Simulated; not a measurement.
# Pd10B4, a composed functional: a self-consistent calculation at fixed positions

Program: an electronic-structure code (development build), plane waves with its own PAW datasets. The cell is strained, with displaced atoms. It was generated, and needn't be a real material.

## Input

Lengths are in Å, energies in eV and positions fractional. Keys for the starting density, mixing and convergence are left out.

```yaml
crystal:
  lattice:
    - [-0.00021, 4.91644, -0.000106]
    - [6.297427, -2.458492, -0.003353]
    - [0.66258, 8.7e-05, -5.371485]
  atoms:
    - { symbol: Pd, position: [0.575106, 0.966528, 0.767503] }
    - { symbol: Pd, position: [0.360844, 0.992935, 0.20694] }
    - { symbol: Pd, position: [0.743318, 0.403999, 0.637199] }
    - { symbol: Pd, position: [0.373801, 0.593868, 0.827315] }
    - { symbol: Pd, position: [0.211557, 0.594735, 0.296837] }
    - { symbol: Pd, position: [0.662207, 0.453968, 0.209804] }
    - { symbol: B, position: [0.437107, 0.218422, 0.875506] }
    - { symbol: B, position: [0.179583, 0.802591, 0.619497] }
    - { symbol: B, position: [0.583431, 0.789574, 0.096219] }
    - { symbol: B, position: [0.771638, 0.17916, 0.447851] }
    - { symbol: Pd, position: [0.221118, 0.213163, 0.603472] }
    - { symbol: Pd, position: [0.009434, 0.827905, 0.921673] }
    - { symbol: Pd, position: [0.778166, 0.766662, 0.449411] }
    - { symbol: Pd, position: [0.968878, 0.195144, 0.072325] }
kpoints:
  mp_grid: { grid: [4, 3, 4], shift: [0.0, 0.0, 0.5] }
magnetization:
  spin_polarized: false
scf:
  occupations: { method: fermi_dirac }
  lower_state_search: "off"
hamiltonian:
  pseudopotentials: { kind: paw }
  xc:
    exchange: { pbe: { weight: 1.0, kappa: 0.525, mu: 0.1448 } }
    correlation: { pbe: { weight: 1.0, beta: 0.0762 } }
basis:
  ecutwfc: 420
```

## Result

- Free energy: -69690.6465 eV per cell, -4977.9033 eV per atom (its zero depends on the PAW datasets)
- Energy extrapolated to zero smearing: -69690.5623 eV per cell
- Valence electrons: 192
- k-points at the start of the run: 24
- Spin: not polarised

Electrons near each atom are the smooth valence density's integral over a sphere (radii in Å: Pd 1.40, B 1.15). The spheres may overlap, only waves up to 11 Å⁻¹ are summed, and the values aren't ionic charges.

| Atom | Electrons |
|---|---|
| Pd 1 | 18.16 |
| Pd 2 | 17.78 |
| Pd 3 | 18.04 |
| Pd 4 | 17.74 |
| Pd 5 | 17.66 |
| Pd 6 | 17.63 |
| B 7 | 3.50 |
| B 8 | 3.22 |
| B 9 | 3.30 |
| B 10 | 2.94 |
| Pd 11 | 17.77 |
| Pd 12 | 17.88 |
| Pd 13 | 17.70 |
| Pd 14 | 17.36 |

Long-wave Fourier components of the smooth valence density, as its integral over the cell times exp(-iG·r), in electrons:

| h k l | d, Å | Re | Im |
|---|---|---|---|
| 0 1 0 | 6.250 | -2.30 | 7.82 |
| 0 0 1 | 5.371 | 2.61 | 2.26 |
| 1 -1 0 | 4.575 | 1.94 | -4.89 |
| 1 0 0 | 4.575 | -5.86 | 0.24 |
| 0 1 1 | 4.346 | 15.3 | 11.4 |
| 0 1 -1 | 3.846 | 10.5 | -4.61 |
| 1 0 1 | 3.563 | 3.15 | -16.0 |
| 1 -1 -1 | 3.563 | 2.07 | 2.09 |
| 1 -1 1 | 3.408 | -17.0 | 14.7 |
| 1 0 -1 | 3.408 | 8.63 | -2.00 |
| 1 -2 0 | 3.179 | -1.79 | 0.44 |
| 1 1 0 | 3.178 | 4.22 | -11.2 |
| 0 2 0 | 3.125 | 3.15 | 0.82 |
| 0 2 1 | 2.858 | -0.79 | -11.7 |

This state isn't known to be the ground state.
